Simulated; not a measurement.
# O6Ag7N, PBE: a self-consistent calculation at fixed positions

Program: an electronic-structure code (development build), plane waves with its own PAW datasets. The cell is a slab in vacuum. It was generated, and needn't be a real material.

## Input

Lengths are in Å, energies in eV and positions fractional. Keys for the starting density, mixing and convergence are left out.

```yaml
crystal:
  lattice:
    - [6.871253, 0.0, 0.0]
    - [3.480701, -6.157283, 0.0]
    - [0.0, 0.0, 21.26692955]
  atoms:
    - { symbol: O, position: [0.354105, 0.357389, 0.46816891] }
    - { symbol: Ag, position: [0.556264, 0.046663, 0.39968158] }
    - { symbol: Ag, position: [0.550256, 0.520331, 0.40436941] }
    - { symbol: Ag, position: [0.136185, 0.725994, 0.54610961] }
    - { symbol: Ag, position: [0.194785, 0.207658, 0.52916161] }
    - { symbol: Ag, position: [0.678289, 0.205208, 0.53739043] }
    - { symbol: Ag, position: [0.072089, 0.530304, 0.39996963] }
    - { symbol: O, position: [0.009239, 0.057395, 0.60031842] }
    - { symbol: Ag, position: [0.665291, 0.726616, 0.5486498] }
    - { symbol: O, position: [0.21572, 0.209071, 0.43360571] }
    - { symbol: O, position: [0.721291, 0.180394, 0.42793048] }
    - { symbol: O, position: [0.18913, 0.702281, 0.43446115] }
    - { symbol: O, position: [0.363092, 0.374427, 0.58155035] }
    - { symbol: "N", position: [0.04443, 0.007748, 0.40030189] }
kpoints:
  mp_grid: { grid: [3, 3, 1], shift: [0.0, 0.0, 0.0] }
magnetization:
  spin_polarized: false
scf:
  occupations: { method: fermi_dirac }
  lower_state_search: "off"
hamiltonian:
  pseudopotentials: { kind: paw }
  xc: pbe
efield:
  axis: 3
  dipole_correction: true
basis:
  ecutwfc: 420
```

## Result

- Free energy: -56892.9019 eV per cell, -4063.7787 eV per atom (its zero depends on the PAW datasets)
- Energy extrapolated to zero smearing: -56892.7033 eV per cell
- Valence electrons: 174
- k-points at the start of the run: 5
- Spin: not polarised

Electrons near each atom are the smooth valence density's integral over a sphere (radii in Å: O 0.95, Ag 1.40, N 1.02). The spheres may overlap, only waves up to 11 Å⁻¹ are summed, and the values aren't ionic charges.

| Atom | Electrons |
|---|---|
| O 1 | 5.42 |
| Ag 2 | 18.20 |
| Ag 3 | 17.89 |
| Ag 4 | 17.79 |
| Ag 5 | 17.96 |
| Ag 6 | 17.88 |
| Ag 7 | 18.24 |
| O 8 | 5.29 |
| Ag 9 | 17.71 |
| O 10 | 5.49 |
| O 11 | 5.50 |
| O 12 | 5.47 |
| O 13 | 5.39 |
| N 14 | 4.09 |

Long-wave Fourier components of the smooth valence density, as its integral over the cell times exp(-iG·r), in electrons:

| h k l | d, Å | Re | Im |
|---|---|---|---|
| 0 0 1 | 21.267 | -155 | -18.9 |
| 0 0 2 | 10.633 | 105 | 26.0 |
| 0 0 3 | 7.089 | -41.6 | -15.5 |
| 0 1 0 | 6.157 | -8.48 | -14.5 |
| 1 1 0 | 6.019 | -3.43 | 28.5 |
| 1 0 0 | 5.982 | -10.5 | -10.7 |
| 0 1 1 | 5.914 | 4.12 | 21.9 |
| 0 1 -1 | 5.914 | 9.82 | 5.27 |
| 1 1 1 | 5.792 | 10.1 | -19.2 |
| 1 1 -1 | 5.792 | -3.99 | -30.6 |
| 1 0 1 | 5.758 | 8.58 | 18.3 |
| 1 0 -1 | 5.758 | 9.43 | 2.11 |
| 0 1 2 | 5.328 | 2.55 | -24.8 |
| 0 1 -2 | 5.328 | -8.49 | 2.21 |

This state isn't known to be the ground state.
